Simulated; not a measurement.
# RbF3V, r2SCAN: a self-consistent calculation at fixed positions

Program: an electronic-structure code (development build), plane waves with its own PAW datasets. The cell is strained, with displaced atoms. It was generated, and needn't be a real material.

## Input

Lengths are in Å, energies in eV and positions fractional. Keys for the starting density, mixing and convergence are left out.

```yaml
crystal:
  lattice:
    - [4.051884, 0.001152, -0.053849]
    - [0.001152, 4.177206, -0.031083]
    - [-0.053849, -0.031083, 4.095433]
  atoms:
    - { symbol: Rb, position: [0.009942, 0.996684, 0.970257] }
    - { symbol: F, position: [0.533254, 0.48135, 0.033308] }
    - { symbol: F, position: [0.015481, 0.504232, 0.564858] }
    - { symbol: F, position: [0.501382, 0.018724, 0.519781] }
    - { symbol: V, position: [0.484413, 0.473044, 0.499883] }
kpoints:
  mp_grid: { grid: [5, 4, 5], shift: [0.0, 0.0, 0.0] }
magnetization:
  spin_polarized: true
scf:
  occupations: { method: cold, width: 0.2093 }
hamiltonian:
  pseudopotentials: { kind: paw }
  xc: r2scan
basis:
  ecutwfc: 500
```

## Result

- Free energy: -8630.4540 eV per cell, -1726.0908 eV per atom (its zero depends on the PAW datasets)
- Energy extrapolated to zero smearing: -8630.4540 eV per cell
- Valence electrons: 43
- k-points at the start of the run: 51
- Spin: collinear
- Total spin moment of the cell: about 3.0 μB

Electrons near each atom are the smooth valence density's integral over a sphere (radii in Å: Rb 1.40, F 0.96, V 1.40). The spheres may overlap, only waves up to 11 Å⁻¹ are summed, and the values aren't ionic charges. The spin moments are the program's own, from other spheres that don't overlap.

| Atom | Electrons | Spin moment, μB |
|---|---|---|
| Rb 1 | 7.52 | 0.00 |
| F 2 | 6.79 | 0.04 |
| F 3 | 6.80 | 0.04 |
| F 4 | 6.79 | 0.04 |
| V 5 | 12.64 | 2.09 |

Long-wave Fourier components of the smooth valence density, as its integral over the cell times exp(-iG·r), in electrons:

| h k l | d, Å | Re | Im |
|---|---|---|---|
| 0 1 0 | 4.177 | -10.3 | -2.88 |
| 0 0 1 | 4.094 | -10.1 | 3.00 |
| 1 0 0 | 4.051 | -10.3 | -0.59 |
| 0 1 -1 | 2.946 | 6.63 | 0.97 |
| 1 0 -1 | 2.918 | 6.91 | -1.23 |
| 1 1 0 | 2.908 | 6.55 | 2.89 |
| 1 -1 0 | 2.908 | 6.53 | -2.88 |
| 0 1 1 | 2.902 | 6.25 | 1.75 |
| 1 0 1 | 2.842 | 7.62 | 5.38 |
| 1 1 -1 | 2.405 | 10.1 | -0.66 |
| 1 -1 -1 | 2.380 | 9.53 | 1.88 |
| 1 -1 1 | 2.361 | 8.77 | -3.88 |
| 1 1 1 | 2.339 | 9.09 | -6.40 |
| 0 2 0 | 2.088 | 20.3 | 1.88 |

This state isn't known to be the ground state.
